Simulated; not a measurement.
# C2K2, r2SCAN: a self-consistent calculation at fixed positions

Program: an electronic-structure code (development build), plane waves with its own PAW datasets. The cell matches entry 1537192 of the Crystallography Open Database, at 0.995 times its volume per atom.

## Input

Lengths are in Å, energies in eV and positions fractional. Keys for the starting density, mixing and convergence are left out.

```yaml
crystal:
  lattice:
    - [4.00374875, 2.10171848, 0.0]
    - [4.00374875, -2.10171848, 0.0]
    - [6.72994221, 0.0, -7.90765339]
  atoms:
    - { symbol: C, position: [0.5, 0.5, 0.75] }
    - { symbol: C, position: [0.5, 0.5, 0.25] }
    - { symbol: K, position: [0.0, 0.0, 0.0] }
    - { symbol: K, position: [0.0, 0.0, 0.5] }
kpoints:
  mp_grid: { grid: [5, 5, 3], shift: [0.0, 0.0, 0.5] }
magnetization:
  spin_polarized: false
scf:
  occupations: { method: fermi_dirac }
  lower_state_search: "off"
hamiltonian:
  pseudopotentials: { kind: paw }
  xc: r2scan
basis:
  ecutwfc: 500
```

## Result

- Free energy: -3576.4287 eV per cell, -894.1072 eV per atom (its zero depends on the PAW datasets)
- Energy extrapolated to zero smearing: -3576.2521 eV per cell
- Valence electrons: 26
- k-points at the start of the run: 24
- Spin: not polarised

Electrons near each atom are the smooth valence density's integral over a sphere (radii in Å: C 1.06, K 1.40). The spheres may overlap, only waves up to 11 Å⁻¹ are summed, and the values aren't ionic charges.

| Atom | Electrons |
|---|---|
| C 1 | 3.02 |
| C 2 | 3.02 |
| K 3 | 7.81 |
| K 4 | 7.81 |

Long-wave Fourier components of the smooth valence density, as its integral over the cell times exp(-iG·r), in electrons:

| h k l | d, Å | Re | Im |
|---|---|---|---|
| 0 0 2 | 3.954 | 6.53 | 0.00 |
| 1 1 2 | 3.953 | 6.53 | 0.00 |
| 0 1 0 | 3.461 | 6.15 | 0.00 |
| 1 0 0 | 3.461 | 6.15 | 0.00 |
| 0 1 2 | 3.267 | 15.7 | 0.00 |
| 1 0 2 | 3.267 | 15.7 | 0.00 |
| 1 1 0 | 3.049 | 14.7 | 0.00 |
| 1 1 4 | 2.596 | 12.1 | 0.00 |
| 0 1 -2 | 2.229 | 9.76 | 0.00 |
| 1 0 -2 | 2.229 | 9.76 | 0.00 |
| 1 2 2 | 2.229 | 9.76 | 0.00 |
| 2 1 2 | 2.229 | 9.76 | 0.00 |
| 1 -1 0 | 2.102 | 8.94 | 0.00 |
| 0 1 4 | 2.077 | 4.17 | 0.00 |

This state isn't known to be the ground state.
